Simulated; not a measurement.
# Cu2Na2P2, a composed functional: a self-consistent calculation at fixed positions

Program: an electronic-structure code (development build), plane waves with its own PAW datasets. The cell is a known structure type with other elements put in, then strained and with its atoms displaced. It was generated, and needn't be a real material.

## Input

Lengths are in Å, energies in eV and positions fractional. Keys for the starting density, mixing and convergence are left out.

```yaml
crystal:
  lattice:
    - [4.028959, -0.002111, -0.007108]
    - [-0.002111, 4.020106, -0.006242]
    - [-0.011538, -0.010133, 6.544989]
  atoms:
    - { symbol: Cu, position: [0.755005, 0.270843, 0.489126], spin: 1.0 }
    - { symbol: Cu, position: [0.244679, 0.775783, 0.503537], spin: -1.0 }
    - { symbol: Na, position: [0.287835, 0.283498, 0.195591] }
    - { symbol: Na, position: [0.728236, 0.709825, 0.885295] }
    - { symbol: P, position: [0.333049, 0.322371, 0.713228] }
    - { symbol: P, position: [0.746241, 0.705682, 0.259126] }
kpoints:
  mp_grid: { grid: [5, 5, 3], shift: [0, 0, 0] }
magnetization:
  spin_polarized: true
scf:
  occupations: { method: fermi_dirac }
hamiltonian:
  pseudopotentials: { kind: paw }
  xc: { exchange: pbesol, correlation: pbesol, exx: { coeff: 0.361 } }
total_charge: -1
basis:
  ecutwfc: 420
```

## Result

- Free energy: -17654.5349 eV per cell, -2942.4225 eV per atom (its zero depends on the PAW datasets)
- Energy extrapolated to zero smearing: -17654.5314 eV per cell
- Valence electrons: 67
- k-points at the start of the run: 38
- Spin: collinear
- Total spin moment of the cell: about 0.1 μB

Electrons near each atom are the smooth valence density's integral over a sphere (radii in Å: Cu 1.40, Na 1.40, P 1.39). The spheres may overlap, only waves up to 11 Å⁻¹ are summed, and the values aren't ionic charges. The spin moments are the program's own, from other spheres that don't overlap.

| Atom | Electrons | Spin moment, μB |
|---|---|---|
| Cu 1 | 18.73 | 0.02 |
| Cu 2 | 18.61 | 0.01 |
| Na 3 | 8.51 | 0.00 |
| Na 4 | 8.57 | 0.00 |
| P 5 | 4.64 | 0.01 |
| P 6 | 4.67 | 0.03 |

Long-wave Fourier components of the smooth valence density, as its integral over the cell times exp(-iG·r), in electrons:

| h k l | d, Å | Re | Im |
|---|---|---|---|
| 0 0 1 | 6.545 | -27.9 | -3.27 |
| 1 0 0 | 4.029 | -3.26 | 0.56 |
| 0 1 0 | 4.020 | -5.03 | 0.07 |
| 1 0 -1 | 3.436 | 3.20 | 3.50 |
| 0 1 -1 | 3.430 | 5.93 | 3.13 |
| 1 0 1 | 3.426 | -7.24 | 3.12 |
| 0 1 1 | 3.421 | -10.0 | 3.25 |
| 0 0 2 | 3.272 | 21.6 | 3.13 |
| 1 -1 0 | 2.847 | -12.1 | -5.67 |
| 1 1 0 | 2.844 | 14.0 | -2.94 |
| 1 1 -1 | 2.613 | -35.7 | 1.46 |
| 1 -1 -1 | 2.611 | 33.4 | 4.62 |
| 1 -1 1 | 2.611 | 33.5 | 2.29 |
| 1 1 1 | 2.604 | -30.4 | 4.26 |

This state isn't known to be the ground state.
